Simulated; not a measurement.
# Li2N2O6, r2SCAN: a self-consistent calculation at fixed positions

Program: an electronic-structure code (development build), plane waves with its own PAW datasets. The cell is strained, with displaced atoms. It was generated, and needn't be a real material.

## Input

Lengths are in Å, energies in eV and positions fractional. Keys for the starting density, mixing and convergence are left out.

```yaml
crystal:
  lattice:
    - [1.933202, -4.297011, -0.111463]
    - [0.037431, 2.489957, -3.888921]
    - [5.95795, 0.056422, -0.018022]
  atoms:
    - { symbol: Li, position: [0.061322, 0.000823, 0.983476] }
    - { symbol: Li, position: [0.046044, 0.530273, 0.476077] }
    - { symbol: "N", position: [0.536676, 0.744977, 0.759428] }
    - { symbol: "N", position: [0.515564, 0.27017, 0.265915] }
    - { symbol: O, position: [0.974557, 0.76147, 0.742289] }
    - { symbol: O, position: [0.474891, 0.230088, 0.7666] }
    - { symbol: O, position: [0.949932, 0.209514, 0.77865] }
    - { symbol: O, position: [0.005988, 0.253941, 0.241469] }
    - { symbol: O, position: [0.506612, 0.826655, 0.233684] }
    - { symbol: O, position: [0.027864, 0.77697, 0.247247] }
kpoints:
  mp_grid: { grid: [5, 5, 4], shift: [0.5, 0.0, 0.5] }
magnetization:
  spin_polarized: false
scf:
  occupations: { method: fermi_dirac, width: 0.0683 }
  lower_state_search: "off"
hamiltonian:
  pseudopotentials: { kind: paw }
  xc: r2scan
basis:
  ecutwfc: 500
```

## Result

- Free energy: -4558.1449 eV per cell, -455.8145 eV per atom (its zero depends on the PAW datasets)
- Energy extrapolated to zero smearing: -4558.0842 eV per cell
- Valence electrons: 52
- k-points at the start of the run: 50
- Spin: not polarised

Electrons near each atom are the smooth valence density's integral over a sphere (radii in Å: Li 1.40, N 1.02, O 0.95). The spheres may overlap, only waves up to 11 Å⁻¹ are summed, and the values aren't ionic charges.

| Atom | Electrons |
|---|---|
| Li 1 | 5.61 |
| Li 2 | 4.50 |
| N 3 | 3.95 |
| N 4 | 3.94 |
| O 5 | 5.25 |
| O 6 | 5.28 |
| O 7 | 5.22 |
| O 8 | 5.23 |
| O 9 | 5.23 |
| O 10 | 5.27 |

Long-wave Fourier components of the smooth valence density, as its integral over the cell times exp(-iG·r), in electrons:

| h k l | d, Å | Re | Im |
|---|---|---|---|
| 0 0 1 | 5.281 | 2.05 | -0.18 |
| 1 0 1 | 4.024 | -2.82 | -0.42 |
| 0 1 0 | 3.949 | 4.70 | -0.09 |
| 1 -1 0 | 3.881 | -0.13 | -1.11 |
| 1 0 0 | 3.691 | 6.30 | 0.42 |
| 0 1 1 | 3.631 | 6.42 | -1.04 |
| 1 -1 1 | 3.559 | 5.97 | 5.01 |
| 1 0 2 | 2.865 | 1.12 | -2.22 |
| 0 1 -1 | 2.838 | 2.31 | -1.13 |
| 1 -1 -1 | 2.822 | 1.15 | -3.02 |
| 0 0 2 | 2.640 | -24.1 | 2.19 |
| 1 0 -1 | 2.526 | 2.14 | 0.26 |
| 0 1 2 | 2.506 | -0.43 | 0.21 |
| 1 -1 2 | 2.476 | 0.37 | 0.22 |

This state isn't known to be the ground state.
